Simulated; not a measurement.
# Ir2Ga6, a composed functional: a self-consistent calculation at fixed positions

Program: an electronic-structure code (development build), plane waves with its own PAW datasets. The cell is a known structure type with other elements put in, at an estimated volume. It was generated, and needn't be a real material.

## Input

Lengths are in Å, energies in eV and positions fractional. Keys for the starting density, mixing and convergence are left out.

```yaml
crystal:
  lattice:
    - [0.0, -3.17145304, 4.67387079]
    - [2.56997479, -1.85830067, -4.67387079]
    - [3.63692412, 1.85830067, 4.67387079]
  atoms:
    - { symbol: Ir, position: [0.0, 0.0, 0.0] }
    - { symbol: Ir, position: [0.5, 0.5, 0.5] }
    - { symbol: Ga, position: [0.417, 0.917, 0.75] }
    - { symbol: Ga, position: [0.083, 0.25, 0.75] }
    - { symbol: Ga, position: [0.75, 0.583, 0.75] }
    - { symbol: Ga, position: [0.583, 0.083, 0.25] }
    - { symbol: Ga, position: [0.917, 0.75, 0.25] }
    - { symbol: Ga, position: [0.25, 0.417, 0.25] }
kpoints:
  mp_grid: { grid: [4, 4, 4], shift: [0.0, 0.0, 0.5] }
magnetization:
  spin_polarized: false
scf:
  occupations: { method: fermi_dirac }
  lower_state_search: "off"
hamiltonian:
  pseudopotentials: { kind: paw }
  xc: { exchange: r2scan, correlation: pbe }
basis:
  ecutwfc: 500
```

## Result

- Free energy: -46630.0866 eV per cell, -5828.7608 eV per atom (its zero depends on the PAW datasets)
- Energy extrapolated to zero smearing: -46630.0223 eV per cell
- Valence electrons: 112
- k-points at the start of the run: 10
- Spin: not polarised

Electrons near each atom are the smooth valence density's integral over a sphere (radii in Å: Ir 1.40, Ga 1.40). The spheres may overlap, only waves up to 11 Å⁻¹ are summed, and the values aren't ionic charges.

| Atom | Electrons |
|---|---|
| Ir 1 | 16.68 |
| Ir 2 | 16.68 |
| Ga 3 | 12.32 |
| Ga 4 | 12.32 |
| Ga 5 | 12.32 |
| Ga 6 | 12.32 |
| Ga 7 | 12.32 |
| Ga 8 | 12.32 |

Long-wave Fourier components of the smooth valence density, as its integral over the cell times exp(-iG·r), in electrons:

| h k l | d, Å | Re | Im |
|---|---|---|---|
| 0 1 -1 | 4.162 | 25.7 | 0.00 |
| 1 0 1 | 4.162 | 25.7 | 0.00 |
| 1 -1 0 | 4.162 | 25.7 | 0.00 |
| 0 1 1 | 3.078 | 20.7 | 0.00 |
| 1 0 -1 | 3.078 | 20.7 | 0.00 |
| 1 -1 2 | 3.078 | 20.7 | 0.00 |
| 2 -1 1 | 2.824 | -7.38 | 0.00 |
| 1 1 0 | 2.824 | -7.38 | 0.00 |
| 1 -2 1 | 2.824 | -7.38 | 0.00 |
| 0 0 2 | 2.641 | -33.3 | 0.00 |
| 1 1 1 | 2.490 | 42.0 | 0.00 |
| 2 -1 0 | 2.490 | 42.0 | 0.00 |
| 2 -1 2 | 2.490 | -42.0 | 0.00 |
| 1 1 -1 | 2.490 | -42.0 | 0.00 |

This state isn't known to be the ground state.
